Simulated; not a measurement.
# Zn2AgAu, PBEsol: a self-consistent calculation at fixed positions

Program: an electronic-structure code (development build), plane waves with its own PAW datasets. The cell is strained, with displaced atoms. It was generated, and needn't be a real material.

## Input

Lengths are in Å, energies in eV and positions fractional. Keys for the starting density, mixing and convergence are left out.

```yaml
crystal:
  lattice:
    - [-0.027281, 3.341304, 3.288556]
    - [3.099961, -0.018202, 3.279478]
    - [2.983382, 3.215646, 0.098377]
  atoms:
    - { symbol: Zn, position: [0.214787, 0.293713, 0.253093] }
    - { symbol: Zn, position: [0.779707, 0.793334, 0.720967] }
    - { symbol: Ag, position: [0.987202, 0.969127, 0.959421] }
    - { symbol: Au, position: [0.457198, 0.523034, 0.504013] }
kpoints:
  mp_grid: { grid: [5, 5, 5], shift: [0.5, 0.5, 0.0] }
magnetization:
  spin_polarized: false
scf:
  occupations: { method: fermi_dirac }
  lower_state_search: "off"
hamiltonian:
  pseudopotentials: { kind: paw }
  xc: pbesol
basis:
  ecutwfc: 420
```

## Result

- Free energy: -27091.1316 eV per cell, -6772.7829 eV per atom (its zero depends on the PAW datasets)
- Energy extrapolated to zero smearing: -27091.1149 eV per cell
- Valence electrons: 62
- k-points at the start of the run: 63
- Spin: not polarised

Electrons near each atom are the smooth valence density's integral over a sphere (radii in Å: Zn 1.40, Ag 1.40, Au 1.40). The spheres may overlap, only waves up to 11 Å⁻¹ are summed, and the values aren't ionic charges.

| Atom | Electrons |
|---|---|
| Zn 1 | 11.30 |
| Zn 2 | 11.41 |
| Ag 3 | 18.26 |
| Au 4 | 17.90 |

Long-wave Fourier components of the smooth valence density, as its integral over the cell times exp(-iG·r), in electrons:

| h k l | d, Å | Re | Im |
|---|---|---|---|
| 1 0 0 | 3.739 | 4.90 | -2.44 |
| 0 1 0 | 3.733 | 0.51 | 4.77 |
| 1 1 1 | 3.697 | -3.12 | 6.24 |
| 0 0 1 | 3.550 | -1.58 | 3.74 |
| 1 0 1 | 3.284 | 7.42 | 5.76 |
| 1 1 0 | 3.232 | 8.53 | 9.54 |
| 0 1 1 | 3.052 | 6.60 | 6.80 |
| 2 1 1 | 2.344 | 30.0 | 6.83 |
| 1 -1 0 | 2.289 | 30.9 | 6.31 |
| 0 1 -1 | 2.265 | 31.2 | -6.45 |
| 1 2 1 | 2.253 | 28.1 | -0.02 |
| 1 0 -1 | 2.187 | 29.9 | -0.11 |
| 1 1 2 | 2.186 | 28.2 | 5.89 |
| 2 0 1 | 2.003 | -2.34 | -0.50 |

This state isn't known to be the ground state.
